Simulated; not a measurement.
# ReCs2Cl6, PBE: a self-consistent calculation at fixed positions

Program: an electronic-structure code (development build), plane waves with its own PAW datasets. The cell is a known structure type with other elements put in, then strained and with its atoms displaced. It was generated, and needn't be a real material.

## Input

Lengths are in Å, energies in eV and positions fractional. Keys for the starting density, mixing and convergence are left out.

```yaml
crystal:
  lattice:
    - [0.016249, 5.119261, 5.002291]
    - [4.905271, 0.035046, 4.983493]
    - [4.952932, 5.148125, -0.012615]
  atoms:
    - { symbol: Re, position: [0.023877, 0.988859, 0.977508] }
    - { symbol: Cs, position: [0.243573, 0.254704, 0.254961] }
    - { symbol: Cs, position: [0.760281, 0.745816, 0.747959] }
    - { symbol: Cl, position: [0.74199, 0.252901, 0.240004] }
    - { symbol: Cl, position: [0.243233, 0.772935, 0.236786] }
    - { symbol: Cl, position: [0.226864, 0.7657, 0.758016] }
    - { symbol: Cl, position: [0.738172, 0.233653, 0.772072] }
    - { symbol: Cl, position: [0.256012, 0.227441, 0.777027] }
    - { symbol: Cl, position: [0.772577, 0.775074, 0.229701] }
kpoints:
  mp_grid: { grid: [3, 3, 3], shift: [0.0, 0.5, 0.0] }
magnetization:
  spin_polarized: false
scf:
  occupations: { method: fermi_dirac }
  lower_state_search: "off"
hamiltonian:
  pseudopotentials: { kind: paw }
  xc: pbe
basis:
  ecutwfc: 420
```

## Result

- Free energy: -28697.1862 eV per cell, -3188.5762 eV per atom (its zero depends on the PAW datasets)
- Energy extrapolated to zero smearing: -28697.0110 eV per cell
- Valence electrons: 75
- k-points at the start of the run: 14
- Spin: not polarised

Electrons near each atom are the smooth valence density's integral over a sphere (radii in Å: Re 1.40, Cs 1.40, Cl 1.28). The spheres may overlap, only waves up to 11 Å⁻¹ are summed, and the values aren't ionic charges.

| Atom | Electrons |
|---|---|
| Re 1 | 13.58 |
| Cs 2 | 6.70 |
| Cs 3 | 6.70 |
| Cl 4 | 6.19 |
| Cl 5 | 6.21 |
| Cl 6 | 6.35 |
| Cl 7 | 6.20 |
| Cl 8 | 6.25 |
| Cl 9 | 6.27 |

Long-wave Fourier components of the smooth valence density, as the integral over the cell of the density times exp(-iG·r), in electrons:

| h k l | d, Å | Re | Im |
|---|---|---|---|
| 0 0 1 | 5.820 | 15.7 | 1.55 |
| 1 1 1 | 5.800 | 13.2 | 0.60 |
| 1 0 0 | 5.775 | 13.9 | -1.71 |
| 0 1 0 | 5.746 | 15.6 | 0.66 |
| 1 0 1 | 5.116 | 10.8 | -0.26 |
| 1 1 0 | 4.999 | 11.2 | 1.12 |
| 0 1 1 | 4.921 | 10.8 | 2.32 |
| 2 1 1 | 3.578 | 8.98 | 1.29 |
| 0 1 -1 | 3.573 | 9.45 | -1.34 |
| 1 1 2 | 3.569 | 8.62 | 0.21 |
| 1 -1 0 | 3.524 | 8.59 | -4.87 |
| 1 0 -1 | 3.518 | 8.49 | -2.24 |
| 1 2 1 | 3.496 | 8.76 | 2.14 |
| 1 0 2 | 3.079 | 8.90 | 0.91 |

This state isn't known to be the ground state.
